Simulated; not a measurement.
# NdPbAu, PBE +U: a self-consistent calculation at fixed positions

Program: an electronic-structure code (development build), plane waves with its own PAW datasets. The cell is a known structure type with other elements put in, then strained and with its atoms displaced. It was generated, and needn't be a real material.

## Input

Lengths are in Å, energies in eV and positions fractional. Keys for the starting density, mixing and convergence are left out.

```yaml
crystal:
  lattice:
    - [-0.005529, 3.529411, 3.5621]
    - [3.309234, 0.111296, 3.445276]
    - [3.344678, 3.44803, 0.075852]
  atoms:
    - { symbol: Nd, position: [0.494476, 0.508663, 0.5175], spin: 3.0 }
    - { symbol: Pb, position: [0.005423, 0.987628, 0.99702], spin: 0.0 }
    - { symbol: Au, position: [0.241626, 0.249118, 0.259193], spin: 0.0 }
kpoints:
  mp_grid: { grid: [5, 5, 5], shift: [0.0, 0.0, 0.5] }
magnetization:
  spin_polarized: true
scf:
  occupations: { method: gaussian, width: 0.0504 }
hamiltonian:
  pseudopotentials: { kind: paw }
  xc: pbe
  hubbard:
    projectors: all-electron-ortho-atomic
    sites: [{ species: Nd, l: f, u_eff: 6.14 }]
basis:
  ecutwfc: 420
```

## Result

- Free energy: -32387.8027 eV per cell, -10795.9342 eV per atom (its zero depends on the PAW datasets)
- Energy extrapolated to zero smearing: -32387.8027 eV per cell
- Valence electrons: 47
- k-points at the start of the run: 63
- Spin: collinear
- Total spin moment of the cell: about 3.0 μB

Electrons near each atom are the smooth valence density's integral over a sphere (radii in Å: Nd 1.40, Pb 1.40, Au 1.40). The spheres may overlap, only waves up to 11 Å⁻¹ are summed, and the values aren't ionic charges. The spin moments are the program's own, from other spheres that don't overlap.

| Atom | Electrons | Spin moment, μB |
|---|---|---|
| Nd 1 | 11.52 | 2.98 |
| Pb 2 | 12.17 | -0.02 |
| Au 3 | 18.03 | -0.02 |

Eigenvalues of the Hubbard occupation matrices (spin up; spin down):

- Nd 1 4f: 0.01 0.01 0.01 0.01 1.00 1.00 1.00; 0.00 0.00 0.00 0.01 0.01 0.01 0.01

Long-wave Fourier components of the smooth valence density, as its integral over the cell times exp(-iG·r), in electrons:

| h k l | d, Å | Re | Im |
|---|---|---|---|
| 1 0 0 | 4.010 | 1.64 | -15.0 |
| 1 1 1 | 4.001 | 0.93 | 16.1 |
| 0 0 1 | 3.890 | 0.15 | -13.0 |
| 0 1 0 | 3.835 | 1.00 | -12.8 |
| 1 1 0 | 3.462 | 3.12 | -0.54 |
| 1 0 1 | 3.429 | 3.02 | -0.63 |
| 0 1 1 | 3.329 | 2.72 | 0.24 |
| 2 1 1 | 2.507 | 20.7 | 0.21 |
| 1 0 -1 | 2.415 | 19.5 | 1.38 |
| 1 1 2 | 2.400 | 19.3 | -1.16 |
| 1 2 1 | 2.385 | 19.1 | 0.01 |
| 1 -1 0 | 2.378 | 19.1 | 0.19 |
| 0 1 -1 | 2.371 | 19.1 | 1.15 |
| 2 1 0 | 2.116 | 0.21 | 7.54 |

This state isn't known to be the ground state. An open f shell has many self-consistent states, and a run often ends in a higher one.
